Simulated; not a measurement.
# Sr2BiSbO6, PBE: a self-consistent calculation at fixed positions

Program: an electronic-structure code (development build), plane waves with its own PAW datasets. The cell is a known structure type with other elements put in, then strained and with its atoms displaced. It was generated, and needn't be a real material.

## Input

Lengths are in Å, energies in eV and positions fractional. Keys for the starting density, mixing and convergence are left out.

```yaml
crystal:
  lattice:
    - [2.967206, 1.691214, 4.838987]
    - [-2.984204, 1.726598, 4.836878]
    - [0.022145, -3.465341, 4.8548]
  atoms:
    - { symbol: Sr, position: [0.221252, 0.268105, 0.250165] }
    - { symbol: Sr, position: [0.730005, 0.763673, 0.730422] }
    - { symbol: Bi, position: [0.037779, 0.974638, 0.994461] }
    - { symbol: Sb, position: [0.521049, 0.472239, 0.539851] }
    - { symbol: O, position: [0.764738, 0.688476, 0.26092] }
    - { symbol: O, position: [0.254009, 0.782203, 0.714419] }
    - { symbol: O, position: [0.717702, 0.25909, 0.779644] }
    - { symbol: O, position: [0.26855, 0.297295, 0.72345] }
    - { symbol: O, position: [0.763066, 0.188266, 0.309569] }
    - { symbol: O, position: [0.330397, 0.720846, 0.23791] }
kpoints:
  mp_grid: { grid: [4, 4, 4], shift: [0.5, 0.0, 0.5] }
magnetization:
  spin_polarized: false
scf:
  occupations: { method: fermi_dirac }
  lower_state_search: "off"
hamiltonian:
  pseudopotentials: { kind: paw }
  xc: pbe
basis:
  ecutwfc: 420
```

## Result

- Free energy: -29376.9186 eV per cell, -2937.6919 eV per atom (its zero depends on the PAW datasets)
- Energy extrapolated to zero smearing: -29376.9186 eV per cell
- Valence electrons: 86
- k-points at the start of the run: 32
- Spin: not polarised

Electrons near each atom are the smooth valence density's integral over a sphere (radii in Å: Sr 1.40, Bi 1.40, Sb 1.40, O 0.95). The spheres may overlap, only waves up to 11 Å⁻¹ are summed, and the values aren't ionic charges.

| Atom | Electrons |
|---|---|
| Sr 1 | 7.96 |
| Sr 2 | 7.99 |
| Bi 3 | 12.97 |
| Sb 4 | 14.22 |
| O 5 | 5.71 |
| O 6 | 5.76 |
| O 7 | 5.78 |
| O 8 | 5.80 |
| O 9 | 5.66 |
| O 10 | 5.65 |

Long-wave Fourier components of the smooth valence density, as its integral over the cell times exp(-iG·r), in electrons:

| h k l | d, Å | Re | Im |
|---|---|---|---|
| 0 0 1 | 4.884 | -4.01 | 3.15 |
| 0 1 0 | 4.878 | -2.35 | -0.15 |
| 1 1 1 | 4.843 | -3.55 | 2.04 |
| 1 0 0 | 4.835 | -3.84 | -0.41 |
| 1 0 1 | 4.228 | 18.2 | -8.66 |
| 1 1 0 | 4.202 | 19.1 | -0.95 |
| 0 1 1 | 4.197 | 18.2 | 2.52 |
| 0 1 -1 | 3.000 | 15.0 | 3.32 |
| 1 1 2 | 2.982 | 16.1 | 0.75 |
| 1 -1 0 | 2.975 | 16.4 | -1.64 |
| 1 2 1 | 2.970 | 18.2 | -0.75 |
| 1 0 -1 | 2.969 | 15.5 | 0.21 |
| 2 1 1 | 2.961 | 16.8 | -0.06 |
| 1 0 2 | 2.557 | -4.70 | 4.47 |

This state isn't known to be the ground state.
